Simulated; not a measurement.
# Os2Cr6, r2SCAN +U: a self-consistent calculation at fixed positions

Program: an electronic-structure code (development build), plane waves with its own PAW datasets. The cell is a known structure type with other elements put in, at an estimated volume. It was generated, and needn't be a real material.

## Input

Lengths are in Å, energies in eV and positions fractional. Keys for the starting density, mixing and convergence are left out.

```yaml
crystal:
  lattice:
    - [4.696775, 0.0, 0.0]
    - [0.0, 4.696775, 0.0]
    - [0.0, 0.0, 4.696775]
  atoms:
    - { symbol: Os, position: [0.0, 0.0, 0.0], spin: 2.0 }
    - { symbol: Os, position: [0.5, 0.5, 0.5], spin: -2.0 }
    - { symbol: Cr, position: [0.25, 0.0, 0.5], spin: 3.0 }
    - { symbol: Cr, position: [0.5, 0.75, 0.0], spin: -3.0 }
    - { symbol: Cr, position: [0.75, 0.0, 0.5], spin: 3.0 }
    - { symbol: Cr, position: [0.5, 0.25, 0.0], spin: -3.0 }
    - { symbol: Cr, position: [0.0, 0.5, 0.75], spin: 3.0 }
    - { symbol: Cr, position: [0.0, 0.5, 0.25], spin: -3.0 }
kpoints:
  mp_grid: { grid: [4, 4, 4], shift: [0.0, 0.0, 0.0] }
magnetization:
  spin_polarized: true
scf:
  occupations: { method: fermi_dirac }
hamiltonian:
  pseudopotentials: { kind: paw }
  xc: r2scan
  hubbard:
    projectors: all-electron-ortho-atomic
    sites:
      - { species: Cr, l: d, u: 7.66, j: 0.97 }
      - { species: Os, l: d, u: 2.69, j: 0.64 }
basis:
  ecutwfc: 500
```

## Result

- Free energy: -43064.2487 eV per cell, -5383.0311 eV per atom (its zero depends on the PAW datasets)
- Energy extrapolated to zero smearing: -43064.2166 eV per cell
- Valence electrons: 116
- k-points at the start of the run: 27
- Spin: collinear
- Total spin moment of the cell: about 0.0 μB

Electrons near each atom are the smooth valence density's integral over a sphere (radii in Å: Os 1.40, Cr 1.40). The spheres may overlap, only waves up to 11 Å⁻¹ are summed, and the values aren't ionic charges. The spin moments are the program's own, from other spheres that don't overlap.

| Atom | Electrons | Spin moment, μB |
|---|---|---|
| Os 1 | 15.32 | -0.35 |
| Os 2 | 15.32 | 0.35 |
| Cr 3 | 13.78 | 3.71 |
| Cr 4 | 13.78 | -3.71 |
| Cr 5 | 13.78 | 3.71 |
| Cr 6 | 13.78 | -3.71 |
| Cr 7 | 13.81 | 3.71 |
| Cr 8 | 13.81 | -3.71 |

Long-wave Fourier components of the smooth valence density, as its integral over the cell times exp(-iG·r), in electrons:

| h k l | d, Å | Re | Im |
|---|---|---|---|
| 0 1 1 | 3.321 | 0.17 | 0.03 |
| 0 1 -1 | 3.321 | 0.17 | -0.03 |
| 1 0 1 | 3.321 | 0.17 | 0.03 |
| 1 0 -1 | 3.321 | 0.17 | -0.03 |
| 1 1 0 | 3.321 | 0.04 | 0.00 |
| 1 -1 0 | 3.321 | 0.04 | 0.00 |
| 0 0 2 | 2.348 | 29.2 | 0.15 |
| 0 2 0 | 2.348 | 29.2 | 0.00 |
| 2 0 0 | 2.348 | 29.2 | 0.00 |
| 0 1 2 | 2.100 | 28.3 | -0.06 |
| 0 1 -2 | 2.100 | 28.3 | 0.06 |
| 0 2 1 | 2.100 | -28.3 | -0.04 |
| 0 2 -1 | 2.100 | -28.3 | 0.04 |
| 1 0 2 | 2.100 | -28.3 | 0.06 |

A later search on this cell and these settings reached a lower state, so the state above isn't the ground state.
